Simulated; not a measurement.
# Ho4Ge8Ir4, r2SCAN: a self-consistent calculation at fixed positions

Program: an electronic-structure code (development build), plane waves with its own PAW datasets. The cell matches entry 1526087 of the Crystallography Open Database, at 0.977 times its volume per atom.

## Input

Lengths are in Å, energies in eV and positions fractional. Keys for the starting density, mixing and convergence are left out.

```yaml
crystal:
  lattice:
    - [0.0, 0.0, 8.744721]
    - [4.207628, 0.0, 0.0]
    - [2.103814, 7.923538, -4.37236]
  atoms:
    - { symbol: Ho, position: [0.2543, 0.0, 0.0] }
    - { symbol: Ho, position: [0.7457, 0.0, 0.0] }
    - { symbol: Ge, position: [0.0866, 0.4134, 0.1732] }
    - { symbol: Ge, position: [0.9134, 0.5866, 0.8268] }
    - { symbol: Ge, position: [0.5768, 0.4232, 0.1536] }
    - { symbol: Ge, position: [0.4232, 0.5768, 0.8464] }
    - { symbol: Ho, position: [0.7176, 0.7824, 0.4352] }
    - { symbol: Ho, position: [0.2824, 0.2176, 0.5648] }
    - { symbol: Ge, position: [0.6371, 0.2059, 0.5882] }
    - { symbol: Ge, position: [0.0489, 0.7941, 0.4118] }
    - { symbol: Ge, position: [0.3629, 0.7941, 0.4118] }
    - { symbol: Ge, position: [0.9511, 0.2059, 0.5882] }
    - { symbol: Ir, position: [0.3761, 0.3554, 0.2892] }
    - { symbol: Ir, position: [0.0869, 0.6446, 0.7108] }
    - { symbol: Ir, position: [0.6239, 0.6446, 0.7108] }
    - { symbol: Ir, position: [0.9131, 0.3554, 0.2892] }
kpoints:
  mp_grid: { grid: [3, 5, 3], shift: [0.0, 0.5, 0.0] }
magnetization:
  spin_polarized: false
scf:
  occupations: { method: fermi_dirac }
  lower_state_search: standard
hamiltonian:
  pseudopotentials: { kind: paw }
  xc: r2scan
basis:
  ecutwfc: 500
```

## Result

- Free energy: -127540.6707 eV per cell, -7971.2919 eV per atom (its zero depends on the PAW datasets)
- Energy extrapolated to zero smearing: -127539.8845 eV per cell
- Valence electrons: 264
- k-points at the start of the run: 16
- Spin: not polarised

Electrons near each atom are the smooth valence density's integral over a sphere (radii in Å: Ho 1.40, Ge 1.40, Ir 1.40). The spheres may overlap, only waves up to 11 Å⁻¹ are summed, and the values aren't ionic charges.

| Atom | Electrons |
|---|---|
| Ho 1 | 18.79 |
| Ho 2 | 18.79 |
| Ge 3 | 13.64 |
| Ge 4 | 13.64 |
| Ge 5 | 13.19 |
| Ge 6 | 13.19 |
| Ho 7 | 19.11 |
| Ho 8 | 19.11 |
| Ge 9 | 13.49 |
| Ge 10 | 13.49 |
| Ge 11 | 13.49 |
| Ge 12 | 13.49 |
| Ir 13 | 16.49 |
| Ir 14 | 16.49 |
| Ir 15 | 16.49 |
| Ir 16 | 16.49 |

Long-wave Fourier components of the smooth valence density, as its integral over the cell times exp(-iG·r), in electrons:

| h k l | d, Å | Re | Im |
|---|---|---|---|
| 0 0 1 | 7.923 | -29.7 | 0.00 |
| 1 0 0 | 7.656 | 2.64 | 0.00 |
| 1 0 -1 | 7.656 | 2.64 | 0.00 |
| 1 0 1 | 4.521 | -10.6 | 0.00 |
| 1 0 -2 | 4.521 | -10.6 | 0.00 |
| 2 0 -1 | 4.372 | -23.0 | 0.00 |
| 0 1 0 | 4.067 | -19.4 | 0.00 |
| 0 1 1 | 4.067 | -19.4 | 0.00 |
| 0 0 2 | 3.962 | 9.11 | 0.00 |
| 2 0 0 | 3.828 | -11.4 | 0.00 |
| 2 0 -2 | 3.828 | -11.4 | 0.00 |
| 1 1 0 | 3.792 | -13.6 | 0.00 |
| 1 -1 -1 | 3.792 | -13.6 | 0.00 |
| 1 1 1 | 3.420 | 10.2 | 0.00 |

This state isn't known to be the ground state.
